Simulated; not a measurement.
# I6CsNaPt, r2SCAN: a self-consistent calculation at fixed positions

Program: an electronic-structure code (development build), plane waves with its own PAW datasets. The cell is a crystal's, with a point defect. It was generated, and needn't be a real material.

## Input

Lengths are in Å, energies in eV and positions fractional. Keys for the starting density, mixing and convergence are left out.

```yaml
crystal:
  lattice:
    - [-0.10924, 5.490852, 5.453159]
    - [5.438216, -0.101542, 5.44546]
    - [5.442508, 5.487446, -0.105834]
  atoms:
    - { symbol: I, position: [0.245184, 0.238071, 0.728816] }
    - { symbol: I, position: [0.755316, 0.766705, 0.221981] }
    - { symbol: I, position: [0.760979, 0.241598, 0.228306] }
    - { symbol: I, position: [0.246778, 0.764787, 0.691834] }
    - { symbol: I, position: [0.222554, 0.790312, 0.266132] }
    - { symbol: I, position: [0.763652, 0.259999, 0.760254] }
    - { symbol: Cs, position: [0.279448, 0.209647, 0.260938] }
    - { symbol: Na, position: [0.755306, 0.736017, 0.761192] }
    - { symbol: Pt, position: [0.007225, 0.98007, 0.020484] }
kpoints:
  mp_grid: { grid: [3, 3, 3], shift: [0.0, 0.0, 0.0] }
magnetization:
  spin_polarized: false
scf:
  occupations: { method: fermi_dirac }
  lower_state_search: "off"
hamiltonian:
  pseudopotentials: { kind: paw }
  xc: r2scan
basis:
  ecutwfc: 500
```

## Result

- Free energy: -64885.3594 eV per cell, -7209.4844 eV per atom (its zero depends on the PAW datasets)
- Energy extrapolated to zero smearing: -64885.3410 eV per cell
- Valence electrons: 138
- k-points at the start of the run: 14
- Spin: not polarised

Electrons near each atom are the smooth valence density's integral over a sphere (radii in Å: I 1.40, Cs 1.40, Na 1.40, Pt 1.40). The spheres may overlap, only waves up to 11 Å⁻¹ are summed, and the values aren't ionic charges.

| Atom | Electrons |
|---|---|
| I 1 | 15.10 |
| I 2 | 15.15 |
| I 3 | 15.12 |
| I 4 | 15.08 |
| I 5 | 15.15 |
| I 6 | 15.08 |
| Cs 7 | 6.71 |
| Na 8 | 8.04 |
| Pt 9 | 16.99 |

Long-wave Fourier components of the smooth valence density, as its integral over the cell times exp(-iG·r), in electrons:

| h k l | d, Å | Re | Im |
|---|---|---|---|
| 1 0 0 | 6.411 | 21.0 | 0.70 |
| 0 0 1 | 6.406 | 12.6 | -1.41 |
| 0 1 0 | 6.398 | 24.4 | 2.80 |
| 1 1 1 | 6.243 | 16.5 | -2.17 |
| 1 0 1 | 5.538 | 28.5 | 11.6 |
| 1 1 0 | 5.501 | 29.6 | -3.68 |
| 0 1 1 | 5.493 | 29.2 | -10.7 |
| 0 1 -1 | 3.939 | -1.30 | 5.49 |
| 1 -1 0 | 3.938 | 0.70 | -9.48 |
| 1 0 -1 | 3.928 | 0.88 | 14.4 |
| 2 1 1 | 3.868 | 0.32 | 2.33 |
| 1 1 2 | 3.863 | 2.62 | -0.15 |
| 1 2 1 | 3.847 | -0.65 | -13.2 |
| 1 -1 1 | 3.363 | 13.1 | 0.98 |

This state isn't known to be the ground state.
